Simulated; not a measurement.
# Zn2O2Cl2H2Hg, PBE: a self-consistent calculation at fixed positions

Program: an electronic-structure code (development build), plane waves with its own PAW datasets. The cell is a crystal's, with a point defect. It was generated, and needn't be a real material.

## Input

Lengths are in Å, energies in eV and positions fractional. Keys for the starting density, mixing and convergence are left out.

```yaml
crystal:
  lattice:
    - [3.855246, -0.014381, -0.023086]
    - [-1.940077, 3.357955, 0.00055]
    - [-0.064447, -0.035434, 10.771403]
  atoms:
    - { symbol: Zn, position: [0.338375, 0.640274, 0.008794] }
    - { symbol: Zn, position: [0.668009, 0.340257, 0.499772] }
    - { symbol: O, position: [0.947209, 0.994916, 0.095962] }
    - { symbol: O, position: [0.995923, 0.970347, 0.58397] }
    - { symbol: Cl, position: [0.341349, 0.65248, 0.34173] }
    - { symbol: Cl, position: [0.649599, 0.30405, 0.844346] }
    - { symbol: H, position: [0.991156, 0.969639, 0.187753] }
    - { symbol: H, position: [0.96233, 0.961526, 0.680968] }
    - { symbol: Hg, position: [0.481546, 0.869003, 0.699019] }
kpoints:
  mp_grid: { grid: [5, 5, 2], shift: [0.5, 0.0, 0.0] }
magnetization:
  spin_polarized: false
scf:
  occupations: { method: fermi_dirac }
  lower_state_search: "off"
hamiltonian:
  pseudopotentials: { kind: paw }
  xc: pbe
basis:
  ecutwfc: 420
```

## Result

- Free energy: -23774.0923 eV per cell, -2641.5658 eV per atom (its zero depends on the PAW datasets)
- Energy extrapolated to zero smearing: -23774.0597 eV per cell
- Valence electrons: 72
- k-points at the start of the run: 26
- Spin: not polarised

Electrons near each atom are the smooth valence density's integral over a sphere (radii in Å: Zn 1.40, O 0.95, Cl 1.28, H 0.66, Hg 1.40). The spheres may overlap, only waves up to 11 Å⁻¹ are summed, and the values aren't ionic charges.

| Atom | Electrons |
|---|---|
| Zn 1 | 10.72 |
| Zn 2 | 10.81 |
| O 3 | 5.67 |
| O 4 | 5.70 |
| Cl 5 | 6.14 |
| Cl 6 | 6.44 |
| H 7 | 0.93 |
| H 8 | 0.97 |
| Hg 9 | 19.02 |

Long-wave Fourier components of the smooth valence density, as its integral over the cell times exp(-iG·r), in electrons:

| h k l | d, Å | Re | Im |
|---|---|---|---|
| 0 0 1 | 10.771 | -6.25 | 17.0 |
| 0 0 2 | 5.385 | 6.37 | -12.0 |
| 0 0 3 | 3.590 | 10.6 | -9.26 |
| 1 -1 0 | 3.352 | -10.7 | 10.4 |
| 0 1 0 | 3.351 | 5.71 | 10.1 |
| 1 0 0 | 3.331 | -16.6 | 0.30 |
| 1 -1 -1 | 3.207 | 4.72 | 21.2 |
| 0 1 -1 | 3.205 | 0.36 | -2.68 |
| 1 -1 1 | 3.195 | 2.72 | 1.03 |
| 1 0 -1 | 3.194 | 6.80 | 2.66 |
| 0 1 1 | 3.193 | -6.84 | 15.7 |
| 1 0 1 | 3.170 | -0.06 | -22.1 |
| 1 -1 -2 | 2.855 | -0.79 | -0.42 |
| 0 1 -2 | 2.853 | -19.2 | 8.16 |

This state isn't known to be the ground state.
